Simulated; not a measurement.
# Ge2BLi3, PBE: a self-consistent calculation at fixed positions

Program: an electronic-structure code (development build), plane waves with its own PAW datasets. The cell is a crystal's, with a point defect. It was generated, and needn't be a real material.

## Input

Lengths are in Å, energies in eV and positions fractional. Keys for the starting density, mixing and convergence are left out.

```yaml
crystal:
  lattice:
    - [4.35263, -0.06745, -0.09508]
    - [-2.234728, 4.009599, 0.054773]
    - [-2.32596, 1.370451, 6.343357]
  atoms:
    - { symbol: Ge, position: [0.425769, 0.589597, 0.218995] }
    - { symbol: Ge, position: [0.271847, 0.740748, 0.805529] }
    - { symbol: B, position: [0.131078, 0.890157, 0.381168] }
    - { symbol: Li, position: [0.841361, 0.135246, 0.51341] }
    - { symbol: Li, position: [0.735631, 0.306432, 0.109015] }
    - { symbol: Li, position: [0.986947, 0.985043, 0.993275] }
kpoints:
  mp_grid: { grid: [5, 5, 3], shift: [0.5, 0.5, 0.5] }
magnetization:
  spin_polarized: false
scf:
  occupations: { method: fermi_dirac, width: 0.0213 }
  lower_state_search: "off"
hamiltonian:
  pseudopotentials: { kind: paw }
  xc: pbe
basis:
  ecutwfc: 420
```

## Result

- Free energy: -9357.9486 eV per cell, -1559.6581 eV per atom (its zero depends on the PAW datasets)
- Energy extrapolated to zero smearing: -9357.9460 eV per cell
- Valence electrons: 40
- k-points at the start of the run: 38
- Spin: not polarised

Electrons near each atom are the smooth valence density's integral over a sphere (radii in Å: Ge 1.40, B 1.15, Li 1.40). The spheres may overlap, only waves up to 11 Å⁻¹ are summed, and the values aren't ionic charges.

| Atom | Electrons |
|---|---|
| Ge 1 | 12.74 |
| Ge 2 | 12.67 |
| B 3 | 2.18 |
| Li 4 | 2.51 |
| Li 5 | 2.75 |
| Li 6 | 2.75 |

Long-wave Fourier components of the smooth valence density, as its integral over the cell times exp(-iG·r), in electrons:

| h k l | d, Å | Re | Im |
|---|---|---|---|
| 0 0 1 | 6.289 | 6.94 | -3.45 |
| 0 1 0 | 3.887 | -5.74 | 14.7 |
| 1 -1 -1 | 3.815 | -6.68 | 15.5 |
| 1 0 0 | 3.670 | -6.90 | -12.8 |
| 0 1 1 | 3.666 | -7.58 | 12.2 |
| 1 0 -1 | 3.542 | -7.73 | -10.9 |
| 1 -1 0 | 3.528 | -5.09 | 10.4 |
| 0 0 2 | 3.144 | -12.6 | 2.00 |
| 1 -1 -2 | 3.048 | 0.92 | -1.55 |
| 0 1 -1 | 3.035 | 2.03 | -3.44 |
| 1 0 1 | 2.894 | 3.02 | 3.37 |
| 0 1 2 | 2.740 | 3.88 | -8.80 |
| 1 0 -2 | 2.715 | 4.21 | 9.34 |
| 1 -1 1 | 2.649 | 3.49 | -11.1 |

This state isn't known to be the ground state.
